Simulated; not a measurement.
# Ge4Hf4, PBE: a self-consistent calculation at fixed positions

Program: an electronic-structure code (development build), plane waves with its own PAW datasets. The cell is a known structure type with other elements put in, then strained and with its atoms displaced. It was generated, and needn't be a real material.

## Input

Lengths are in Å, energies in eV and positions fractional. Keys for the starting density, mixing and convergence are left out.

```yaml
crystal:
  lattice:
    - [5.279026, -0.02649, -0.104075]
    - [-0.02649, 5.382739, 0.023427]
    - [-0.104075, 0.023427, 5.383582]
  atoms:
    - { symbol: Ge, position: [0.85088, 0.836199, 0.876096] }
    - { symbol: Ge, position: [0.654806, 0.176062, 0.348017] }
    - { symbol: Ge, position: [0.346909, 0.651563, 0.134152] }
    - { symbol: Ge, position: [0.17544, 0.358459, 0.645586] }
    - { symbol: Hf, position: [0.151959, 0.150516, 0.145028] }
    - { symbol: Hf, position: [0.338029, 0.840244, 0.648363] }
    - { symbol: Hf, position: [0.652181, 0.343355, 0.849671] }
    - { symbol: Hf, position: [0.820531, 0.633999, 0.358173] }
kpoints:
  mp_grid: { grid: [4, 4, 4], shift: [0.5, 0.0, 0.0] }
magnetization:
  spin_polarized: false
scf:
  occupations: { method: fermi_dirac }
  lower_state_search: "off"
hamiltonian:
  pseudopotentials: { kind: paw }
  xc: pbe
basis:
  ecutwfc: 420
```

## Result

- Free energy: -80068.5043 eV per cell, -10008.5630 eV per atom (its zero depends on the PAW datasets)
- Energy extrapolated to zero smearing: -80068.3917 eV per cell
- Valence electrons: 160
- k-points at the start of the run: 32
- Spin: not polarised

Electrons near each atom are the smooth valence density's integral over a sphere (radii in Å: Ge 1.40, Hf 1.40). The spheres may overlap, only waves up to 11 Å⁻¹ are summed, and the values aren't ionic charges.

| Atom | Electrons |
|---|---|
| Ge 1 | 13.09 |
| Ge 2 | 13.14 |
| Ge 3 | 13.11 |
| Ge 4 | 13.13 |
| Hf 5 | 23.95 |
| Hf 6 | 23.95 |
| Hf 7 | 24.00 |
| Hf 8 | 24.03 |

Long-wave Fourier components of the smooth valence density, as its integral over the cell times exp(-iG·r), in electrons:

| h k l | d, Å | Re | Im |
|---|---|---|---|
| 0 1 0 | 5.382 | -5.22 | -1.22 |
| 0 0 1 | 5.380 | 1.74 | 0.19 |
| 1 0 0 | 5.276 | -3.25 | 0.23 |
| 1 0 -1 | 3.843 | -1.63 | 14.8 |
| 0 1 1 | 3.821 | 1.42 | -15.6 |
| 0 1 -1 | 3.789 | 6.27 | -15.5 |
| 1 -1 0 | 3.786 | 1.38 | -19.5 |
| 1 1 0 | 3.750 | 4.38 | -19.6 |
| 1 0 1 | 3.696 | 5.92 | -15.6 |
| 1 -1 -1 | 3.147 | 21.4 | 19.8 |
| 1 1 -1 | 3.108 | 25.6 | -13.8 |
| 1 -1 1 | 3.048 | 21.2 | -16.5 |
| 1 1 1 | 3.045 | 14.0 | 19.4 |
| 0 2 0 | 2.691 | -34.3 | -0.80 |

This state isn't known to be the ground state.
